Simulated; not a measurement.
# Ti3O12Ba4, r2SCAN: a self-consistent calculation at fixed positions

Program: an electronic-structure code (development build), plane waves with its own PAW datasets. The cell is a crystal's, with a point defect. It was generated, and needn't be a real material.

## Input

Lengths are in Å, energies in eV and positions fractional. Keys for the starting density, mixing and convergence are left out.

```yaml
crystal:
  lattice:
    - [3.98489374, 3.98489374, 0.0]
    - [-3.98489374, 3.98489374, 0.0]
    - [0.0, 0.0, 7.96978748]
  atoms:
    - { symbol: Ti, position: [0.0, 0.0, 0.5] }
    - { symbol: Ti, position: [0.5, 0.5, 0.0] }
    - { symbol: Ti, position: [0.5, 0.5, 0.5] }
    - { symbol: O, position: [0.246427592, 0.753572408, 0.0], spin: 0.3333 }
    - { symbol: O, position: [0.25, 0.75, 0.5] }
    - { symbol: O, position: [0.753572408, 0.246427592, 0.0], spin: 0.3333 }
    - { symbol: O, position: [0.75, 0.25, 0.5] }
    - { symbol: O, position: [0.246427592, 0.246427592, 0.0], spin: 0.3333 }
    - { symbol: O, position: [0.25, 0.25, 0.5] }
    - { symbol: O, position: [0.753572408, 0.753572408, 0.0], spin: 0.3333 }
    - { symbol: O, position: [0.75, 0.75, 0.5] }
    - { symbol: O, position: [0.0, 0.0, 0.246427592], spin: 0.3333 }
    - { symbol: O, position: [0.0, 0.0, 0.753572408], spin: 0.3333 }
    - { symbol: O, position: [0.5, 0.5, 0.25] }
    - { symbol: O, position: [0.5, 0.5, 0.75] }
    - { symbol: Ba, position: [0.5, 0.0, 0.25] }
    - { symbol: Ba, position: [0.5, 0.0, 0.75] }
    - { symbol: Ba, position: [0.0, 0.5, 0.25] }
    - { symbol: Ba, position: [0.0, 0.5, 0.75] }
kpoints:
  mp_grid: { grid: [3, 3, 3], shift: [0.0, 0.0, 0.0] }
magnetization:
  spin_polarized: true
scf:
  occupations: { method: fermi_dirac, width: 0.0503 }
hamiltonian:
  pseudopotentials: { kind: paw }
  xc: r2scan
basis:
  ecutwfc: 500
total_charge: -2
```

## Result

- Free energy: -38195.2766 eV per cell, -2010.2777 eV per atom (its zero depends on the PAW datasets)
- Energy extrapolated to zero smearing: -38195.2619 eV per cell
- Valence electrons: 150
- k-points at the start of the run: 6
- Spin: collinear
- Total spin moment of the cell: about 2.0 μB

Electrons near each atom are the smooth valence density's integral over a sphere (radii in Å: Ti 1.40, O 0.95, Ba 1.40). The spheres may overlap, only waves up to 11 Å⁻¹ are summed, and the values aren't ionic charges. The spin moments are the program's own, from other spheres that don't overlap.

| Atom | Electrons | Spin moment, μB |
|---|---|---|
| Ti 1 | 11.76 | -0.05 |
| Ti 2 | 11.73 | -0.10 |
| Ti 3 | 11.79 | -0.01 |
| O 4 | 5.58 | 0.39 |
| O 5 | 5.78 | 0.01 |
| O 6 | 5.58 | 0.39 |
| O 7 | 5.78 | 0.01 |
| O 8 | 5.58 | 0.39 |
| O 9 | 5.78 | 0.01 |
| O 10 | 5.58 | 0.39 |
| O 11 | 5.78 | 0.01 |
| O 12 | 5.60 | 0.26 |
| O 13 | 5.60 | 0.26 |
| O 14 | 5.78 | 0.01 |
| O 15 | 5.78 | 0.01 |
| Ba 16 | 7.48 | -0.01 |
| Ba 17 | 7.48 | -0.01 |
| Ba 18 | 7.48 | -0.01 |
| Ba 19 | 7.48 | -0.01 |

Long-wave Fourier components of the smooth valence density, as its integral over the cell times exp(-iG·r), in electrons:

| h k l | d, Å | Re | Im |
|---|---|---|---|
| 0 0 1 | 7.970 | -10.4 | 0.00 |
| 0 1 0 | 5.636 | -9.31 | 0.00 |
| 1 0 0 | 5.636 | -9.31 | 0.00 |
| 0 1 1 | 4.601 | -8.46 | 0.00 |
| 0 1 -1 | 4.601 | -8.46 | 0.00 |
| 1 0 1 | 4.601 | -8.46 | 0.00 |
| 1 0 -1 | 4.601 | -8.46 | 0.00 |
| 0 0 2 | 3.985 | 25.6 | 0.00 |
| 1 1 0 | 3.985 | 25.8 | 0.00 |
| 1 -1 0 | 3.985 | 25.8 | 0.00 |
| 1 1 1 | 3.564 | -7.72 | 0.00 |
| 1 1 -1 | 3.564 | -7.72 | 0.00 |
| 1 -1 1 | 3.564 | -7.72 | 0.00 |
| 1 -1 -1 | 3.564 | -7.72 | 0.00 |

This state isn't known to be the ground state.
